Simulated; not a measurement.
# Sn2IP, PBE with spin-orbit coupling: a self-consistent calculation at fixed positions

Program: an electronic-structure code (development build), plane waves with its own PAW datasets. The cell is a known structure type with other elements put in, at an estimated volume. It was generated, and needn't be a real material.

## Input

Lengths are in Å, energies in eV and positions fractional. Keys for the starting density, mixing and convergence are left out.

```yaml
crystal:
  lattice:
    - [4.327833, 0.0, 0.0]
    - [-2.163916, 3.748013, 0.0]
    - [-2.163916, 1.249338, 7.427274]
  atoms:
    - { symbol: Sn, position: [0.2297, 0.7703, 0.6891] }
    - { symbol: Sn, position: [0.7703, 0.2297, 0.3109] }
    - { symbol: I, position: [0.0, 0.0, 0.0] }
    - { symbol: P, position: [0.5, 0.5, 0.5] }
kpoints:
  mp_grid: { grid: [5, 5, 3], shift: [0.0, 0.0, 0.5] }
magnetization:
  noncollinear: true
  spin_orbit: true
scf:
  occupations: { method: fermi_dirac }
hamiltonian:
  pseudopotentials: { kind: paw_fr }
  xc: pbe
basis:
  ecutwfc: 420
```

## Result

- Free energy: -20324.9787 eV per cell, -5081.2447 eV per atom (its zero depends on the PAW datasets)
- Energy extrapolated to zero smearing: -20324.9654 eV per cell
- Valence electrons: 50
- k-points at the start of the run: 24
- Spin: spinor wavefunctions, with every site's spin moment under 0.01 μB

Electrons near each atom are the smooth valence density's integral over a sphere (radii in Å: Sn 1.40, I 1.40, P 1.39). The spheres may overlap, only waves up to 11 Å⁻¹ are summed, and the values aren't ionic charges.

| Atom | Electrons |
|---|---|
| Sn 1 | 12.04 |
| Sn 2 | 12.04 |
| I 3 | 15.05 |
| P 4 | 4.36 |

Long-wave Fourier components of the smooth valence density, as its integral over the cell times exp(-iG·r), in electrons:

| h k l | d, Å | Re | Im |
|---|---|---|---|
| 0 0 1 | 7.427 | 1.85 | 0.00 |
| 0 0 2 | 3.714 | 0.80 | 0.00 |
| 0 1 0 | 3.696 | 11.6 | 0.00 |
| 1 0 0 | 3.696 | 11.6 | 0.00 |
| 1 -1 -1 | 3.696 | 11.6 | 0.00 |
| 0 1 1 | 3.552 | -3.87 | 0.00 |
| 1 0 -1 | 3.552 | -3.87 | 0.00 |
| 1 -1 0 | 3.552 | -3.87 | 0.00 |
| 1 0 1 | 3.110 | 26.9 | 0.00 |
| 0 1 -1 | 3.110 | 26.9 | 0.00 |
| 1 -1 -2 | 3.110 | 26.9 | 0.00 |
| 0 1 2 | 2.868 | 17.4 | 0.00 |
| 1 0 -2 | 2.868 | 17.4 | 0.00 |
| 1 -1 1 | 2.868 | 17.4 | 0.00 |

This state isn't known to be the ground state.
